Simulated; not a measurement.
# ZrCs2Br6, a composed functional: a self-consistent calculation at fixed positions

Program: an electronic-structure code (development build), plane waves with its own PAW datasets. The cell is a known structure type with other elements put in, at an estimated volume. It was generated, and needn't be a real material.

## Input

Lengths are in Å, energies in eV and positions fractional. Keys for the starting density, mixing and convergence are left out.

```yaml
crystal:
  lattice:
    - [0.0, 5.289049, 5.289049]
    - [5.289049, 0.0, 5.289049]
    - [5.289049, 5.289049, 0.0]
  atoms:
    - { symbol: Zr, position: [0.0, 0.0, 0.0] }
    - { symbol: Cs, position: [0.25, 0.25, 0.25] }
    - { symbol: Cs, position: [0.75, 0.75, 0.75] }
    - { symbol: Br, position: [0.76, 0.24, 0.24] }
    - { symbol: Br, position: [0.24, 0.76, 0.24] }
    - { symbol: Br, position: [0.24, 0.76, 0.76] }
    - { symbol: Br, position: [0.76, 0.24, 0.76] }
    - { symbol: Br, position: [0.24, 0.24, 0.76] }
    - { symbol: Br, position: [0.76, 0.76, 0.24] }
kpoints:
  mp_grid: { grid: [2, 2, 2], shift: [0, 0, 0] }
magnetization:
  spin_polarized: false
scf:
  occupations: { method: fermi_dirac, width: 0.0158 }
hamiltonian:
  pseudopotentials: { kind: paw }
  xc:
    exchange: pbe
    correlation: pbe
    exx: { coeff: 0.142, omega: 0.234 }
basis:
  ecutwfc: 420
```

## Result

The hybrid ran on the mesh above. Its free energy and density were then corrected to a 3×3×3 mesh, by adding the change that a PBE run showed between the two meshes.

- Free energy: -32252.7497 eV per cell, -3583.6389 eV per atom (its zero depends on the PAW datasets)
- Valence electrons: 72
- k-points at the start of the run: 3
- Spin: not polarised

Electrons near each atom are the smooth valence density's integral over a sphere (radii in Å: Zr 1.40, Cs 1.40, Br 1.40). The spheres may overlap, only waves up to 11 Å⁻¹ are summed, and the values aren't ionic charges.

| Atom | Electrons |
|---|---|
| Zr 1 | 10.10 |
| Cs 2 | 6.69 |
| Cs 3 | 6.69 |
| Br 4 | 6.18 |
| Br 5 | 6.18 |
| Br 6 | 6.18 |
| Br 7 | 6.18 |
| Br 8 | 6.18 |
| Br 9 | 6.18 |

Long-wave Fourier components of the smooth valence density, as its integral over the cell times exp(-iG·r), in electrons:

| h k l | d, Å | Re | Im |
|---|---|---|---|
| 0 0 1 | 6.107 | 11.8 | 0.00 |
| 0 1 0 | 6.107 | 11.8 | 0.00 |
| 1 0 0 | 6.107 | 11.8 | 0.00 |
| 1 1 1 | 6.107 | 11.8 | 0.00 |
| 0 1 1 | 5.289 | 7.72 | 0.00 |
| 1 0 1 | 5.289 | 7.72 | 0.00 |
| 1 1 0 | 5.289 | 7.72 | 0.00 |
| 0 1 -1 | 3.740 | 7.87 | 0.00 |
| 1 0 -1 | 3.740 | 7.87 | 0.00 |
| 1 1 2 | 3.740 | 7.87 | 0.00 |
| 1 2 1 | 3.740 | 7.87 | 0.00 |
| 1 -1 0 | 3.740 | 7.87 | 0.00 |
| 2 1 1 | 3.740 | 7.87 | 0.00 |
| 0 1 2 | 3.189 | 5.77 | 0.00 |

This state isn't known to be the ground state.
